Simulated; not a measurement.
# CaTiO3, a composed functional: a self-consistent calculation at fixed positions

Program: an electronic-structure code (development build), plane waves with its own PAW datasets. The cell matches entry 1567490 of the Crystallography Open Database, at 1.002 times its volume per atom.

## Input

Lengths are in Å, energies in eV and positions fractional. Keys for the starting density, mixing and convergence are left out.

```yaml
crystal:
  lattice:
    - [3.89882933, 0.0, 0.0]
    - [0.0, 3.89882933, 0.0]
    - [0.0, 0.0, 3.89882933]
  atoms:
    - { symbol: Ca, position: [0.0, 0.0, 0.0] }
    - { symbol: Ti, position: [0.5, 0.5, 0.5] }
    - { symbol: O, position: [0.0, 0.5, 0.5] }
    - { symbol: O, position: [0.5, 0.0, 0.5] }
    - { symbol: O, position: [0.5, 0.5, 0.0] }
kpoints:
  mp_grid: { grid: [5, 5, 5], shift: [0.0, 0.0, 0.0] }
magnetization:
  spin_polarized: false
scf:
  occupations: { method: fermi_dirac }
  lower_state_search: "off"
hamiltonian:
  pseudopotentials: { kind: paw }
  xc:
    exchange: { pbe: { weight: 1.0, kappa: 0.558, mu: 0.2505 } }
    correlation: lyp
basis:
  ecutwfc: 420
```

## Result

- Free energy: -6041.9298 eV per cell, -1208.3860 eV per atom (its zero depends on the PAW datasets)
- Energy extrapolated to zero smearing: -6041.9298 eV per cell
- Valence electrons: 40
- k-points at the start of the run: 10
- Spin: not polarised

Electrons near each atom are the smooth valence density's integral over a sphere (radii in Å: Ca 1.40, Ti 1.40, O 0.95). The spheres may overlap, only waves up to 11 Å⁻¹ are summed, and the values aren't ionic charges.

| Atom | Electrons |
|---|---|
| Ca 1 | 8.34 |
| Ti 2 | 12.06 |
| O 3 | 5.74 |
| O 4 | 5.74 |
| O 5 | 5.74 |

Long-wave Fourier components of the smooth valence density, as its integral over the cell times exp(-iG·r), in electrons:

| h k l | d, Å | Re | Im |
|---|---|---|---|
| 0 0 1 | 3.899 | -6.94 | 0.00 |
| 0 1 0 | 3.899 | -6.94 | 0.00 |
| 1 0 0 | 3.899 | -6.94 | 0.00 |
| 0 1 1 | 2.757 | 7.59 | 0.00 |
| 0 1 -1 | 2.757 | 7.59 | 0.00 |
| 1 0 1 | 2.757 | 7.59 | 0.00 |
| 1 0 -1 | 2.757 | 7.59 | 0.00 |
| 1 1 0 | 2.757 | 7.59 | 0.00 |
| 1 -1 0 | 2.757 | 7.59 | 0.00 |
| 1 1 1 | 2.251 | 9.33 | 0.00 |
| 1 1 -1 | 2.251 | 9.33 | 0.00 |
| 1 -1 1 | 2.251 | 9.33 | 0.00 |
| 1 -1 -1 | 2.251 | 9.33 | 0.00 |
| 0 0 2 | 1.949 | 16.9 | 0.00 |

This state isn't known to be the ground state.
